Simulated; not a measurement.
# Hf2Ni, a composed functional: a self-consistent calculation at fixed positions

Program: an electronic-structure code (development build), plane waves with its own PAW datasets. The cell is a known structure type with other elements put in, at an estimated volume. It was generated, and needn't be a real material.

## Input

Lengths are in Å, energies in eV and positions fractional. Keys for the starting density, mixing and convergence are left out.

```yaml
crystal:
  lattice:
    - [0.0, 3.141219, 0.0]
    - [3.141219, 0.0, 0.0]
    - [1.57061, 1.57061, -5.51698]
  atoms:
    - { symbol: Hf, position: [0.34, 0.34, 0.32] }
    - { symbol: Hf, position: [0.66, 0.66, 0.68] }
    - { symbol: Ni, position: [0.0, 0.0, 0.0] }
kpoints:
  mp_grid: { grid: [6, 6, 3], shift: [0.0, 0.0, 0.0] }
magnetization:
  spin_polarized: false
scf:
  occupations: { method: fermi_dirac }
  lower_state_search: "off"
hamiltonian:
  pseudopotentials: { kind: paw }
  xc: { exchange: r2scan, correlation: pbesol }
basis:
  ecutwfc: 500
```

## Result

- Free energy: -37340.3624 eV per cell, -12446.7875 eV per atom (its zero depends on the PAW datasets)
- Energy extrapolated to zero smearing: -37340.3248 eV per cell
- Valence electrons: 70
- k-points at the start of the run: 34
- Spin: not polarised

Electrons near each atom are the smooth valence density's integral over a sphere (radii in Å: Hf 1.40, Ni 1.38). The spheres may overlap, only waves up to 11 Å⁻¹ are summed, and the values aren't ionic charges.

| Atom | Electrons |
|---|---|
| Hf 1 | 24.06 |
| Hf 2 | 24.06 |
| Ni 3 | 17.64 |

Long-wave Fourier components of the smooth valence density, as the integral over the cell of the density times exp(-iG·r), in electrons:

| h k l | d, Å | Re | Im |
|---|---|---|---|
| 0 0 1 | 5.517 | -2.94 | 0.00 |
| 0 1 0 | 3.021 | -4.97 | 0.00 |
| 1 0 0 | 3.021 | -4.97 | 0.00 |
| 0 1 1 | 3.021 | -4.97 | 0.00 |
| 1 0 1 | 3.021 | -4.97 | 0.00 |
| 0 0 2 | 2.759 | -7.69 | 0.00 |
| 0 1 2 | 2.389 | 40.8 | 0.00 |
| 0 1 -1 | 2.389 | 40.8 | 0.00 |
| 1 0 2 | 2.389 | 40.8 | 0.00 |
| 1 0 -1 | 2.389 | 40.8 | 0.00 |
| 1 1 1 | 2.221 | 38.5 | 0.00 |
| 1 -1 0 | 2.221 | 38.5 | 0.00 |
| 1 1 0 | 2.061 | 0.10 | 0.00 |
| 1 1 2 | 2.061 | 0.10 | 0.00 |

This state isn't known to be the ground state. Spin polarisation was switched off, and a magnetic state may lie much lower.
